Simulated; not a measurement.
# Cs2Br6Mn2, PBE with spin-orbit coupling: a self-consistent calculation at fixed positions

Program: an electronic-structure code (development build), plane waves with its own PAW datasets. The cell is a known structure type with other elements put in, then strained and with its atoms displaced. It was generated, and needn't be a real material.

## Input

Lengths are in Å, energies in eV and positions fractional. Keys for the starting density, mixing and convergence are left out.

```yaml
crystal:
  lattice:
    - [3.880837, 6.473338, -0.026766]
    - [-3.769969, 6.409328, -0.003548]
    - [-0.020359, -0.015346, 6.67948]
  atoms:
    - { symbol: Cs, position: [0.347796, 0.359625, 0.771888] }
    - { symbol: Cs, position: [0.672038, 0.64651, 0.281816] }
    - { symbol: Br, position: [0.146344, 0.191965, 0.26233] }
    - { symbol: Br, position: [0.877297, 0.26041, 0.713174] }
    - { symbol: Br, position: [0.675319, 0.17586, 0.255644] }
    - { symbol: Br, position: [0.835239, 0.84614, 0.733439] }
    - { symbol: Br, position: [0.165436, 0.663467, 0.259918] }
    - { symbol: Br, position: [0.343533, 0.840508, 0.6989] }
    - { symbol: Mn, position: [0.025359, 0.000995, 0.013652] }
    - { symbol: Mn, position: [0.02296, 0.993207, 0.498699] }
kpoints:
  mp_grid: { grid: [3, 3, 3], shift: [0.5, 0.5, 0.0] }
magnetization:
  noncollinear: true
  spin_orbit: true
scf:
  occupations: { method: fermi_dirac }
hamiltonian:
  pseudopotentials: { kind: paw_fr }
  xc: pbe
basis:
  ecutwfc: 420
```

## Result

- Free energy: -35856.0183 eV per cell, -3585.6018 eV per atom (its zero depends on the PAW datasets)
- Energy extrapolated to zero smearing: -35855.7976 eV per cell
- Valence electrons: 90
- k-points at the start of the run: 14
- Spin: spinor wavefunctions, with every site's spin moment under 0.01 μB

Electrons near each atom are the smooth valence density's integral over a sphere (radii in Å: Cs 1.40, Br 1.40, Mn 1.40). The spheres may overlap, only waves up to 11 Å⁻¹ are summed, and the values aren't ionic charges.

| Atom | Electrons |
|---|---|
| Cs 1 | 6.68 |
| Cs 2 | 6.68 |
| Br 3 | 6.07 |
| Br 4 | 6.20 |
| Br 5 | 6.04 |
| Br 6 | 6.04 |
| Br 7 | 6.06 |
| Br 8 | 6.08 |
| Mn 9 | 13.92 |
| Mn 10 | 14.35 |

Long-wave Fourier components of the smooth valence density, as the integral over the cell of the density times exp(-iG·r), in electrons:

| h k l | d, Å | Re | Im |
|---|---|---|---|
| 0 0 1 | 6.679 | -5.37 | -1.71 |
| 1 0 0 | 6.627 | 27.7 | -3.90 |
| 0 1 0 | 6.529 | 26.6 | -1.08 |
| 1 1 0 | 6.441 | 29.2 | -2.78 |
| 1 0 -1 | 4.722 | -2.15 | 0.36 |
| 1 0 1 | 4.687 | 1.14 | -2.92 |
| 0 1 1 | 4.676 | -0.49 | -0.27 |
| 0 1 -1 | 4.662 | -1.43 | -4.64 |
| 1 1 -1 | 4.647 | 1.64 | 2.81 |
| 1 1 1 | 4.626 | -3.81 | 2.49 |
| 1 -1 0 | 3.825 | 24.4 | -0.06 |
| 2 1 0 | 3.772 | 22.6 | -6.67 |
| 1 2 0 | 3.717 | 23.7 | -5.91 |
| 0 0 2 | 3.340 | -4.54 | -2.47 |

A later search on this cell and these settings reached a state 467 meV per atom lower, so the state above isn't the ground state.
